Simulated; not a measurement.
# Ni4F8, PBE +U: a self-consistent calculation at fixed positions

Program: an electronic-structure code (development build), plane waves with its own PAW datasets. The cell is a known structure type with other elements put in, at an estimated volume. It was generated, and needn't be a real material.

## Input

Lengths are in Å, energies in eV and positions fractional. Keys for the starting density, mixing and convergence are left out.

```yaml
crystal:
  lattice:
    - [4.89520132, 4.89520132, 0.0]
    - [0.0, 4.89520132, 3.06208911]
    - [4.89520132, 0.0, 3.06208911]
  atoms:
    - { symbol: Ni, position: [0.0, 0.0, 0.0], spin: 2.0 }
    - { symbol: Ni, position: [0.5, 0.5, 0.5], spin: 2.0 }
    - { symbol: Ni, position: [0.25, 0.25, 0.25], spin: 2.0 }
    - { symbol: Ni, position: [0.75, 0.75, 0.75], spin: 2.0 }
    - { symbol: F, position: [0.2924, 0.0, 0.0] }
    - { symbol: F, position: [0.7924, 0.5, 0.5] }
    - { symbol: F, position: [0.25, 0.5424, 0.9576] }
    - { symbol: F, position: [0.75, 0.0424, 0.4576] }
    - { symbol: F, position: [0.2076, 0.5, 0.5] }
    - { symbol: F, position: [0.7076, 0.0, 0.0] }
    - { symbol: F, position: [0.25, 0.9576, 0.5424] }
    - { symbol: F, position: [0.75, 0.4576, 0.0424] }
kpoints:
  mp_grid: { grid: [4, 4, 4], shift: [0.0, 0.0, 0.0] }
magnetization:
  spin_polarized: true
scf:
  occupations: { method: fermi_dirac }
  lower_state_search: full
hamiltonian:
  pseudopotentials: { kind: paw }
  xc: pbe
  hubbard:
    projectors: all-electron-ortho-atomic
    sites:
      - { species: Ni, l: d, u_eff: 1.46 }
      - { species: F, l: p, u_eff: 0.0 }
    v: [{ species: [Ni, F], l: [d, p], v: 0.24, r_cut: 2.429 }]
basis:
  ecutwfc: 420
```

## Result

- Free energy: -29823.1249 eV per cell, -2485.2604 eV per atom (its zero depends on the PAW datasets)
- Energy extrapolated to zero smearing: -29823.1249 eV per cell
- Valence electrons: 128
- k-points at the start of the run: 36 (the crystal's symmetry wasn't imposed)
- Spin: collinear
- Total spin moment of the cell: about 0.0 μB

Electrons near each atom are the smooth valence density's integral over a sphere (radii in Å: Ni 1.38, F 0.96). The spheres may overlap, only waves up to 11 Å⁻¹ are summed, and the values aren't ionic charges. The spin moments are the program's own, from other spheres that don't overlap.

| Atom | Electrons | Spin moment, μB |
|---|---|---|
| Ni 1 | 17.26 | -1.65 |
| Ni 2 | 17.26 | -1.65 |
| Ni 3 | 17.26 | 1.65 |
| Ni 4 | 17.26 | 1.65 |
| F 5 | 6.71 | 0.04 |
| F 6 | 6.71 | 0.04 |
| F 7 | 6.71 | -0.04 |
| F 8 | 6.71 | -0.04 |
| F 9 | 6.71 | 0.04 |
| F 10 | 6.71 | 0.04 |
| F 11 | 6.71 | -0.04 |
| F 12 | 6.71 | -0.04 |

Long-wave Fourier components of the smooth valence density, as its integral over the cell times exp(-iG·r), in electrons:

| h k l | d, Å | Re | Im |
|---|---|---|---|
| 0 1 -1 | 3.461 | 59.8 | 0.00 |
| 2 1 1 | 3.461 | 59.8 | 0.00 |
| 1 0 -1 | 2.596 | 39.4 | 0.00 |
| 1 1 2 | 2.596 | 39.4 | 0.00 |
| 1 2 1 | 2.596 | 39.4 | 0.00 |
| 1 -1 0 | 2.596 | 39.4 | 0.00 |
| 2 0 2 | 2.448 | 15.4 | 0.00 |
| 2 2 0 | 2.448 | 15.4 | 0.00 |
| 0 0 2 | 2.293 | 33.8 | 0.00 |
| 0 2 0 | 2.293 | 33.8 | 0.00 |
| 2 0 0 | 2.293 | -33.8 | 0.00 |
| 2 2 2 | 2.293 | -33.8 | 0.00 |
| 1 2 -1 | 2.189 | -17.1 | 0.00 |
| 1 -1 2 | 2.189 | -17.1 | 0.00 |

This state isn't known to be the ground state.
